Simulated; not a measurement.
# Co4Ca2O12Na14, a composed functional: a self-consistent calculation at fixed positions

Program: an electronic-structure code (development build), plane waves with its own PAW datasets. The cell is a slab in vacuum. It was generated, and needn't be a real material.

## Input

Lengths are in Å, energies in eV and positions fractional. Keys for the starting density, mixing and convergence are left out.

```yaml
crystal:
  lattice:
    - [5.768561, 0.0, 0.0]
    - [-1.616982, -4.083169, 0.0]
    - [0.0, 0.0, 37.14653067]
  atoms:
    - { symbol: Co, position: [0.205709, 0.618597, 0.33640187] }
    - { symbol: Co, position: [0.281092, 0.689005, 0.62448412] }
    - { symbol: Co, position: [0.899346, 0.480387, 0.46890027] }
    - { symbol: Co, position: [0.96026, 0.489187, 0.76547028] }
    - { symbol: Ca, position: [0.023189, 0.037125, 0.40259867] }
    - { symbol: Ca, position: [0.084406, 0.026203, 0.69363564] }
    - { symbol: O, position: [0.425184, 0.698026, 0.2894964] }
    - { symbol: O, position: [0.453637, 0.690798, 0.57601107] }
    - { symbol: O, position: [0.654088, 0.330524, 0.22882352] }
    - { symbol: O, position: [0.726111, 0.380296, 0.51790193] }
    - { symbol: O, position: [0.690873, 0.346545, 0.43376082] }
    - { symbol: O, position: [0.763764, 0.384482, 0.72858461] }
    - { symbol: O, position: [0.471506, 0.722586, 0.36546419] }
    - { symbol: O, position: [0.465602, 0.756544, 0.66271136] }
    - { symbol: Na, position: [0.553517, 0.278929, 0.37210364] }
    - { symbol: Na, position: [0.650878, 0.338357, 0.66421879] }
    - { symbol: Na, position: [0.502274, 0.755091, 0.42986738] }
    - { symbol: Na, position: [0.573175, 0.814973, 0.72577116] }
    - { symbol: Na, position: [0.005398, 0.527878, 0.25500768] }
    - { symbol: Na, position: [0.081509, 0.571787, 0.54762136] }
    - { symbol: Na, position: [0.744982, 0.851823, 0.32300812] }
    - { symbol: Na, position: [0.766993, 0.934451, 0.61722492] }
    - { symbol: Na, position: [0.338887, 0.180076, 0.48038375] }
    - { symbol: Na, position: [0.408352, 0.241697, 0.77054944] }
    - { symbol: O, position: [0.860168, 0.44026, 0.32423302] }
    - { symbol: O, position: [0.943263, 0.478032, 0.61559445] }
    - { symbol: O, position: [0.250439, 0.61351, 0.48299761] }
    - { symbol: O, position: [0.307394, 0.689056, 0.77117648] }
    - { symbol: Na, position: [0.465831, 0.23592, 0.28125655] }
    - { symbol: Na, position: [0.552456, 0.287745, 0.57914807] }
    - { symbol: Na, position: [0.510903, 0.734617, 0.23074837] }
    - { symbol: Na, position: [0.577703, 0.809098, 0.51992612] }
kpoints:
  mp_grid: { grid: [4, 5, 1], shift: [0.5, 0.0, 0.0] }
magnetization:
  spin_polarized: false
scf:
  occupations: { method: fermi_dirac, width: 0.0738 }
  lower_state_search: "off"
hamiltonian:
  pseudopotentials: { kind: paw }
  xc: { exchange: { rpw86: 0.73, slater: 0.27 }, correlation: pbe }
efield:
  axis: 3
  dipole_correction: true
basis:
  ecutwfc: 420
```

## Result

- Free energy: -51682.6581 eV per cell, -1615.0831 eV per atom (its zero depends on the PAW datasets)
- Energy extrapolated to zero smearing: -51682.2575 eV per cell
- Valence electrons: 286
- k-points at the start of the run: 10
- Spin: not polarised

Electrons near each atom are the smooth valence density's integral over a sphere (radii in Å: Co 1.39, Ca 1.40, O 0.95, Na 1.40). The spheres may overlap, only waves up to 11 Å⁻¹ are summed, and the values aren't ionic charges.

| Atom | Electrons |
|---|---|
| Co 1 | 16.96 |
| Co 2 | 17.31 |
| Co 3 | 17.14 |
| Co 4 | 17.06 |
| Ca 5 | 8.29 |
| Ca 6 | 8.30 |
| O 7 | 5.55 |
| O 8 | 5.58 |
| O 9 | 5.48 |
| O 10 | 5.53 |
| O 11 | 5.62 |
| O 12 | 5.61 |
| O 13 | 5.63 |
| O 14 | 5.62 |
| Na 15 | 8.53 |
| Na 16 | 8.43 |
| Na 17 | 8.42 |
| Na 18 | 8.49 |
| Na 19 | 8.37 |
| Na 20 | 8.44 |
| Na 21 | 8.72 |
| Na 22 | 8.55 |
| Na 23 | 8.50 |
| Na 24 | 8.42 |
| O 25 | 5.53 |
| O 26 | 5.56 |
| O 27 | 5.57 |
| O 28 | 5.54 |
| Na 29 | 8.59 |
| Na 30 | 8.55 |
| Na 31 | 8.44 |
| Na 32 | 8.56 |

Long-wave Fourier components of the smooth valence density, as its integral over the cell times exp(-iG·r), in electrons:

| h k l | d, Å | Re | Im |
|---|---|---|---|
| 0 0 1 | 37.147 | -150 | 7.80 |
| 0 0 2 | 18.573 | -39.2 | 5.83 |
| 0 0 3 | 12.382 | 35.7 | -7.01 |
| 0 0 4 | 9.287 | 31.4 | -12.5 |
| 0 0 5 | 7.429 | -4.16 | 4.56 |
| 0 0 6 | 6.191 | -15.7 | 33.0 |
| 1 0 0 | 5.363 | -30.5 | 6.96 |
| 1 0 1 | 5.308 | 17.5 | 6.48 |
| 1 0 -1 | 5.308 | 13.7 | -15.3 |
| 0 0 7 | 5.307 | -33.8 | -42.0 |
| 1 0 2 | 5.153 | 9.76 | 9.67 |
| 1 0 -2 | 5.153 | 2.96 | -5.17 |
| 1 0 3 | 4.921 | -5.74 | -25.3 |
| 1 0 -3 | 4.921 | -13.3 | 11.8 |

This state isn't known to be the ground state.
